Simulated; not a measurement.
# W2Cd2O8, r2SCAN: a self-consistent calculation at fixed positions

Program: an electronic-structure code (development build), plane waves with its own PAW datasets. The cell is a slab in vacuum. It was generated, and needn't be a real material.

## Input

Lengths are in Å, energies in eV and positions fractional. Keys for the starting density, mixing and convergence are left out.

```yaml
crystal:
  lattice:
    - [5.038572, 0.0, 0.0]
    - [-0.264687, 7.975112, 0.0]
    - [0.0, 0.0, 20.85609567]
  atoms:
    - { symbol: W, position: [0.009638, 0.185954, 0.57317742] }
    - { symbol: W, position: [0.003259, 0.18874, 0.40740581] }
    - { symbol: Cd, position: [0.502843, 0.908767, 0.49811113] }
    - { symbol: Cd, position: [0.507004, 0.466616, 0.47630775] }
    - { symbol: O, position: [0.194028, 0.439651, 0.55749935] }
    - { symbol: O, position: [0.817459, 0.26411, 0.47933216] }
    - { symbol: O, position: [0.808605, 0.940914, 0.4181524] }
    - { symbol: O, position: [0.186426, 0.110209, 0.49853528] }
    - { symbol: O, position: [0.244155, 0.726547, 0.43976322] }
    - { symbol: O, position: [0.771435, 0.025755, 0.57597076] }
    - { symbol: O, position: [0.75889, 0.647087, 0.53688875] }
    - { symbol: O, position: [0.261401, 0.773223, 0.59259419] }
kpoints:
  mp_grid: { grid: [4, 3, 1], shift: [0.0, 0.5, 0.0] }
magnetization:
  spin_polarized: false
scf:
  occupations: { method: fermi_dirac }
hamiltonian:
  pseudopotentials: { kind: paw }
  xc: r2scan
basis:
  ecutwfc: 500
```

## Result

- Free energy: -41851.9549 eV per cell, -3487.6629 eV per atom (its zero depends on the PAW datasets)
- Energy extrapolated to zero smearing: -41851.6403 eV per cell
- Valence electrons: 116
- k-points at the start of the run: 7
- Spin: not polarised

Electrons near each atom are the smooth valence density's integral over a sphere (radii in Å: W 1.40, Cd 1.40, O 0.95). The spheres may overlap, only waves up to 11 Å⁻¹ are summed, and the values aren't ionic charges.

| Atom | Electrons |
|---|---|
| W 1 | 12.81 |
| W 2 | 12.17 |
| Cd 3 | 18.53 |
| Cd 4 | 18.49 |
| O 5 | 5.42 |
| O 6 | 5.66 |
| O 7 | 5.39 |
| O 8 | 5.68 |
| O 9 | 5.29 |
| O 10 | 5.76 |
| O 11 | 5.25 |
| O 12 | 5.16 |

Long-wave Fourier components of the smooth valence density, as its integral over the cell times exp(-iG·r), in electrons:

| h k l | d, Å | Re | Im |
|---|---|---|---|
| 0 0 1 | 20.856 | -108 | -0.99 |
| 0 0 2 | 10.428 | 84.9 | 1.58 |
| 0 1 0 | 7.975 | 12.9 | -10.2 |
| 0 1 1 | 7.449 | -13.2 | 8.63 |
| 0 1 -1 | 7.449 | -8.45 | 8.59 |
| 0 0 3 | 6.952 | -55.5 | -1.81 |
| 0 1 2 | 6.335 | 8.53 | -4.96 |
| 0 1 -2 | 6.335 | 2.08 | -3.86 |
| 0 1 3 | 5.240 | -0.74 | 1.22 |
| 0 1 -3 | 5.240 | 3.38 | -2.44 |
| 0 0 4 | 5.214 | 27.5 | 2.23 |
| 1 0 0 | 5.036 | -3.75 | 0.01 |
| 1 0 1 | 4.895 | 9.25 | 0.82 |
| 1 0 -1 | 4.895 | 4.28 | -1.32 |

This state isn't known to be the ground state.
